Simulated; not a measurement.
# PbBr2, a composed functional: a self-consistent calculation at fixed positions

Program: an electronic-structure code (development build), plane waves with its own PAW datasets. The cell is a known structure type with other elements put in, at an estimated volume. It was generated, and needn't be a real material.

## Input

Lengths are in Å, energies in eV and positions fractional. Keys for the starting density, mixing and convergence are left out.

```yaml
crystal:
  lattice:
    - [4.29406, 0.0, 0.0]
    - [-2.14703, 3.718769, 0.0]
    - [0.0, 0.0, 6.34286]
  atoms:
    - { symbol: Pb, position: [0.0, 0.0, 0.0] }
    - { symbol: Br, position: [0.3333, 0.6667, 0.2] }
    - { symbol: Br, position: [0.6667, 0.3333, 0.8] }
kpoints:
  mp_grid: { grid: [5, 5, 3], shift: [0.0, 0.0, 0.5] }
magnetization:
  spin_polarized: false
scf:
  occupations: { method: fermi_dirac }
  lower_state_search: "off"
hamiltonian:
  pseudopotentials: { kind: paw }
  xc: { exchange: { b88: 0.66, slater: 0.34 }, correlation: lda }
basis:
  ecutwfc: 420
```

## Result

- Free energy: -17470.9248 eV per cell, -5823.6416 eV per atom (its zero depends on the PAW datasets)
- Energy extrapolated to zero smearing: -17470.9248 eV per cell
- Valence electrons: 28
- k-points at the start of the run: 24
- Spin: not polarised

Electrons near each atom are the smooth valence density's integral over a sphere (radii in Å: Pb 1.40, Br 1.40). The spheres may overlap, only waves up to 11 Å⁻¹ are summed, and the values aren't ionic charges.

| Atom | Electrons |
|---|---|
| Pb 1 | 12.05 |
| Br 2 | 6.21 |
| Br 3 | 6.21 |

Long-wave Fourier components of the smooth valence density, as the integral over the cell of the density times exp(-iG·r), in electrons:

| h k l | d, Å | Re | Im |
|---|---|---|---|
| 0 0 1 | 6.343 | 15.3 | 0.00 |
| 1 0 0 | 3.719 | 4.97 | 0.00 |
| 0 1 0 | 3.719 | 4.97 | 0.00 |
| 1 -1 0 | 3.719 | 4.96 | 0.00 |
| 1 0 1 | 3.208 | 1.60 | 0.00 |
| 1 0 -1 | 3.208 | 12.3 | 0.00 |
| 0 1 1 | 3.208 | 12.3 | 0.00 |
| 0 1 -1 | 3.208 | 1.60 | 0.00 |
| 1 -1 1 | 3.208 | 12.3 | 0.00 |
| 1 -1 -1 | 3.208 | 1.60 | 0.00 |
| 0 0 2 | 3.171 | 2.88 | 0.00 |
| 0 1 2 | 2.413 | 9.02 | 0.00 |
| 0 1 -2 | 2.413 | 5.37 | 0.00 |
| 1 0 2 | 2.413 | 5.37 | 0.00 |

This state isn't known to be the ground state.
